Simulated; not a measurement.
# Ge2YbRh2, a composed functional: a self-consistent calculation at fixed positions

Program: an electronic-structure code (development build), plane waves with its own PAW datasets. The cell matches entry 1538027 of the Crystallography Open Database, at 0.979 times its volume per atom.

## Input

Lengths are in Å, energies in eV and positions fractional. Keys for the starting density, mixing and convergence are left out.

```yaml
crystal:
  lattice:
    - [0.0, 4.033219, 0.0]
    - [4.033219, 0.0, 0.0]
    - [2.01661, 2.01661, -4.996843]
  atoms:
    - { symbol: Ge, position: [0.375, 0.375, 0.25] }
    - { symbol: Ge, position: [0.625, 0.625, 0.75] }
    - { symbol: Yb, position: [0.0, 0.0, 0.0] }
    - { symbol: Rh, position: [0.75, 0.25, 0.5] }
    - { symbol: Rh, position: [0.25, 0.75, 0.5] }
kpoints:
  mp_grid: { grid: [3, 3, 2], shift: [0, 0, 0] }
magnetization:
  spin_polarized: false
scf:
  occupations: { method: gaussian, width: 0.0154 }
hamiltonian:
  pseudopotentials: { kind: paw }
  xc:
    exchange: hjs_pbesol
    correlation: pbesol
    exx: { coeff: 0.336, omega: 0.159 }
basis:
  ecutwfc: 420
```

## Result

The hybrid ran on the mesh above. Its free energy and density were then corrected to a 5×5×4 mesh, by adding the change that a PBEsol run showed between the two meshes.

- Free energy: -34992.3510 eV per cell, -6998.4702 eV per atom (its zero depends on the PAW datasets)
- Valence electrons: 86
- k-points at the start of the run: 8
- Spin: not polarised

Electrons near each atom are the smooth valence density's integral over a sphere (radii in Å: Ge 1.40, Yb 1.40, Rh 1.40). The spheres may overlap, only waves up to 11 Å⁻¹ are summed, and the values aren't ionic charges.

| Atom | Electrons |
|---|---|
| Ge 1 | 13.60 |
| Ge 2 | 13.60 |
| Yb 3 | 22.18 |
| Rh 4 | 16.71 |
| Rh 5 | 16.71 |

Long-wave Fourier components of the smooth valence density, as its integral over the cell times exp(-iG·r), in electrons:

| h k l | d, Å | Re | Im |
|---|---|---|---|
| 0 0 1 | 4.997 | -8.06 | 0.00 |
| 0 1 1 | 3.740 | 3.25 | 0.00 |
| 1 0 1 | 3.740 | 3.25 | 0.00 |
| 0 1 0 | 3.740 | 3.24 | 0.00 |
| 1 0 0 | 3.740 | 3.24 | 0.00 |
| 1 1 1 | 2.852 | 14.2 | 0.00 |
| 1 -1 0 | 2.852 | 14.2 | 0.00 |
| 0 1 2 | 2.568 | 27.4 | 0.00 |
| 1 0 2 | 2.568 | 27.4 | 0.00 |
| 0 1 -1 | 2.568 | 27.3 | 0.00 |
| 1 0 -1 | 2.568 | 27.3 | 0.00 |
| 0 0 2 | 2.498 | 15.1 | 0.00 |
| 1 1 2 | 2.477 | 32.3 | 0.00 |
| 1 -1 1 | 2.477 | 32.3 | 0.00 |

This state isn't known to be the ground state.
